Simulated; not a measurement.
# Ba4Cr5S8KF6Cs2, r2SCAN: a self-consistent calculation at fixed positions

Program: an electronic-structure code (development build), plane waves with its own PAW datasets. The cell is a stack of two films. It was generated, and needn't be a real material.

## Input

Lengths are in Å, energies in eV and positions fractional. Keys for the starting density, mixing and convergence are left out.

```yaml
crystal:
  lattice:
    - [6.486484, 0.125945, 0.041196]
    - [1.249444, -9.987676, -0.103453]
    - [0.065131, 0.119916, 10.412605]
  atoms:
    - { symbol: Ba, position: [0.478427, 0.39865, 0.140216] }
    - { symbol: Ba, position: [0.871884, 0.505628, 0.477684] }
    - { symbol: Ba, position: [0.859156, 0.715083, 0.021318] }
    - { symbol: Ba, position: [0.237068, 0.83678, 0.37595] }
    - { symbol: Cr, position: [0.048073, 0.210257, 0.216894], spin: 3.0 }
    - { symbol: Cr, position: [0.479167, 0.302625, 0.542704], spin: 3.0 }
    - { symbol: Cr, position: [0.634919, 0.053431, 0.276819], spin: 3.0 }
    - { symbol: Cr, position: [0.04237, 0.140249, 0.576916], spin: 3.0 }
    - { symbol: S, position: [0.39561, 0.122479, 0.070173] }
    - { symbol: S, position: [0.774762, 0.218752, 0.392731] }
    - { symbol: S, position: [0.938418, 0.011794, 0.122107] }
    - { symbol: S, position: [0.297981, 0.121929, 0.428753] }
    - { symbol: S, position: [0.981914, 0.435511, 0.133681] }
    - { symbol: S, position: [0.326707, 0.531614, 0.449654] }
    - { symbol: S, position: [0.355967, 0.711798, 0.05085] }
    - { symbol: S, position: [0.765861, 0.789288, 0.385755] }
    - { symbol: K, position: [0.978764, 0.819584, 0.732319] }
    - { symbol: Cr, position: [0.955946, 0.332518, 0.722835], spin: 3.0 }
    - { symbol: F, position: [0.165983, 0.312239, 0.854211] }
    - { symbol: F, position: [0.940563, 0.537218, 0.711555] }
    - { symbol: F, position: [0.229288, 0.809067, 0.891047] }
    - { symbol: F, position: [0.968751, 0.110992, 0.715208] }
    - { symbol: F, position: [0.637164, 0.81828, 0.912817] }
    - { symbol: F, position: [0.743949, 0.318246, 0.853468] }
    - { symbol: Cs, position: [0.454425, 0.576318, 0.737535] }
    - { symbol: Cs, position: [0.451603, 0.060454, 0.728872] }
kpoints:
  mp_grid: { grid: [3, 2, 2], shift: [0.5, 0.0, 0.0] }
magnetization:
  spin_polarized: true
scf:
  occupations: { method: methfessel_paxton, width: 0.0655 }
hamiltonian:
  pseudopotentials: { kind: paw }
  xc: r2scan
total_charge: -1
basis:
  ecutwfc: 500
```

## Result

- Free energy: -65805.9279 eV per cell, -2530.9972 eV per atom (its zero depends on the PAW datasets)
- Energy extrapolated to zero smearing: -65805.9285 eV per cell
- Valence electrons: 228
- k-points at the start of the run: 8
- Spin: collinear

Electrons near each atom are the smooth valence density's integral over a sphere (radii in Å: Ba 1.40, Cr 1.40, S 1.32, K 1.40, F 0.96, Cs 1.40). The spheres may overlap, only waves up to 11 Å⁻¹ are summed, and the values aren't ionic charges. The spin moments are the program's own, from other spheres that don't overlap.

| Atom | Electrons | Spin moment, μB |
|---|---|---|
| Ba 1 | 7.33 | 0.02 |
| Ba 2 | 7.41 | -0.02 |
| Ba 3 | 7.55 | 0.00 |
| Ba 4 | 7.34 | 0.02 |
| Cr 5 | 12.94 | 3.13 |
| Cr 6 | 12.96 | 3.82 |
| Cr 7 | 12.95 | 3.25 |
| Cr 8 | 14.86 | 2.15 |
| S 9 | 5.18 | -0.24 |
| S 10 | 5.47 | -0.10 |
| S 11 | 5.26 | -0.19 |
| S 12 | 5.52 | -0.01 |
| S 13 | 5.30 | -0.09 |
| S 14 | 5.34 | -0.03 |
| S 15 | 5.16 | 0.36 |
| S 16 | 5.24 | 0.00 |
| K 17 | 7.87 | 0.01 |
| Cr 18 | 13.46 | -2.80 |
| F 19 | 6.71 | -0.07 |
| F 20 | 6.73 | 0.00 |
| F 21 | 6.70 | 0.15 |
| F 22 | 6.98 | 0.05 |
| F 23 | 6.79 | 0.01 |
| F 24 | 6.71 | -0.06 |
| Cs 25 | 6.71 | 0.01 |
| Cs 26 | 6.70 | 0.04 |

Long-wave Fourier components of the smooth valence density, as its integral over the cell times exp(-iG·r), in electrons:

| h k l | d, Å | Re | Im |
|---|---|---|---|
| 0 0 1 | 10.410 | -13.9 | 13.6 |
| 0 1 0 | 10.008 | 6.51 | -39.2 |
| 0 1 -1 | 7.297 | -0.60 | 42.1 |
| 0 1 1 | 7.135 | -1.04 | 7.68 |
| 1 0 0 | 6.451 | 25.5 | 3.10 |
| 1 1 0 | 5.702 | -1.04 | -15.6 |
| 1 0 1 | 5.521 | -1.14 | 20.0 |
| 1 0 -1 | 5.447 | -4.91 | -17.0 |
| 0 0 2 | 5.205 | -18.5 | -5.55 |
| 1 -1 0 | 5.180 | -0.33 | 9.63 |
| 0 2 0 | 5.004 | -27.3 | -2.32 |
| 1 1 1 | 5.002 | 9.42 | 1.06 |
| 1 1 -1 | 5.000 | -23.7 | -3.18 |
| 1 -1 1 | 4.682 | 0.69 | 7.73 |

This state isn't known to be the ground state.
